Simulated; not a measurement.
# F9Co3Bi3, a composed functional: a self-consistent calculation at fixed positions

Program: an electronic-structure code (development build), plane waves with its own PAW datasets. The cell is a known structure type with other elements put in, then strained and with its atoms displaced. It was generated, and needn't be a real material.

## Input

Lengths are in Å, energies in eV and positions fractional. Keys for the starting density, mixing and convergence are left out.

```yaml
crystal:
  lattice:
    - [3.030563, 5.004299, 0.278371]
    - [-2.873571, 4.91366, 0.106164]
    - [-2.716365, 1.877807, 7.062768]
  atoms:
    - { symbol: F, position: [0.713976, 0.014468, 0.676759] }
    - { symbol: F, position: [0.292684, 0.009601, 0.696187] }
    - { symbol: F, position: [0.681986, 0.601495, 0.67042] }
    - { symbol: F, position: [0.739629, 0.935626, 0.321416] }
    - { symbol: F, position: [0.265692, 0.044516, 0.277593] }
    - { symbol: F, position: [0.274169, 0.427752, 0.304213] }
    - { symbol: Co, position: [0.550497, 0.971863, 0.518666] }
    - { symbol: Bi, position: [0.980513, 0.022276, 0.001801] }
    - { symbol: F, position: [0.50634, 0.459649, 0.995385] }
    - { symbol: F, position: [0.033296, 0.435355, 0.008908] }
    - { symbol: F, position: [0.474093, 0.00616, 0.01651] }
    - { symbol: Co, position: [0.419118, 0.206705, 0.11824] }
    - { symbol: Co, position: [0.616135, 0.756857, 0.876382] }
    - { symbol: Bi, position: [0.192213, 0.567377, 0.670913] }
    - { symbol: Bi, position: [0.758857, 0.426247, 0.362389] }
kpoints:
  mp_grid: { grid: [4, 4, 3], shift: [0.0, 0.0, 0.0] }
magnetization:
  spin_polarized: false
scf:
  occupations: { method: fermi_dirac }
  lower_state_search: "off"
hamiltonian:
  pseudopotentials: { kind: paw }
  xc: { exchange: { rpw86: 0.56, rpbe: 0.44 }, correlation: pbesol }
basis:
  ecutwfc: 420
```

## Result

- Free energy: -60165.4375 eV per cell, -4011.0292 eV per atom (its zero depends on the PAW datasets)
- Energy extrapolated to zero smearing: -60165.2027 eV per cell
- Valence electrons: 159
- k-points at the start of the run: 26
- Spin: not polarised

Electrons near each atom are the smooth valence density's integral over a sphere (radii in Å: F 0.96, Co 1.39, Bi 1.40). The spheres may overlap, only waves up to 11 Å⁻¹ are summed, and the values aren't ionic charges.

| Atom | Electrons |
|---|---|
| F 1 | 6.79 |
| F 2 | 6.71 |
| F 3 | 6.78 |
| F 4 | 6.74 |
| F 5 | 6.78 |
| F 6 | 6.66 |
| Co 7 | 17.93 |
| Bi 8 | 12.54 |
| F 9 | 6.87 |
| F 10 | 6.69 |
| F 11 | 7.00 |
| Co 12 | 19.72 |
| Co 13 | 17.04 |
| Bi 14 | 12.58 |
| Bi 15 | 12.56 |

Long-wave Fourier components of the smooth valence density, as its integral over the cell times exp(-iG·r), in electrons:

| h k l | d, Å | Re | Im |
|---|---|---|---|
| 0 0 1 | 7.060 | 10.9 | 1.96 |
| 1 0 0 | 5.087 | -36.6 | 6.88 |
| 0 1 1 | 4.858 | -31.3 | -9.84 |
| 1 1 0 | 4.738 | -36.7 | 1.85 |
| 1 1 1 | 4.617 | 12.1 | -3.49 |
| 0 1 0 | 4.542 | 18.0 | -2.32 |
| 1 0 -1 | 4.462 | 8.28 | -7.66 |
| 1 0 1 | 3.858 | -5.75 | -9.32 |
| 0 1 2 | 3.618 | -3.38 | -14.4 |
| 0 0 2 | 3.530 | 9.51 | -6.33 |
| 1 1 -1 | 3.486 | -4.40 | -2.15 |
| 1 1 2 | 3.345 | 20.9 | 6.48 |
| 0 1 -1 | 3.249 | 26.3 | -6.68 |
| 1 0 -2 | 3.132 | 14.7 | 4.57 |

This state isn't known to be the ground state.
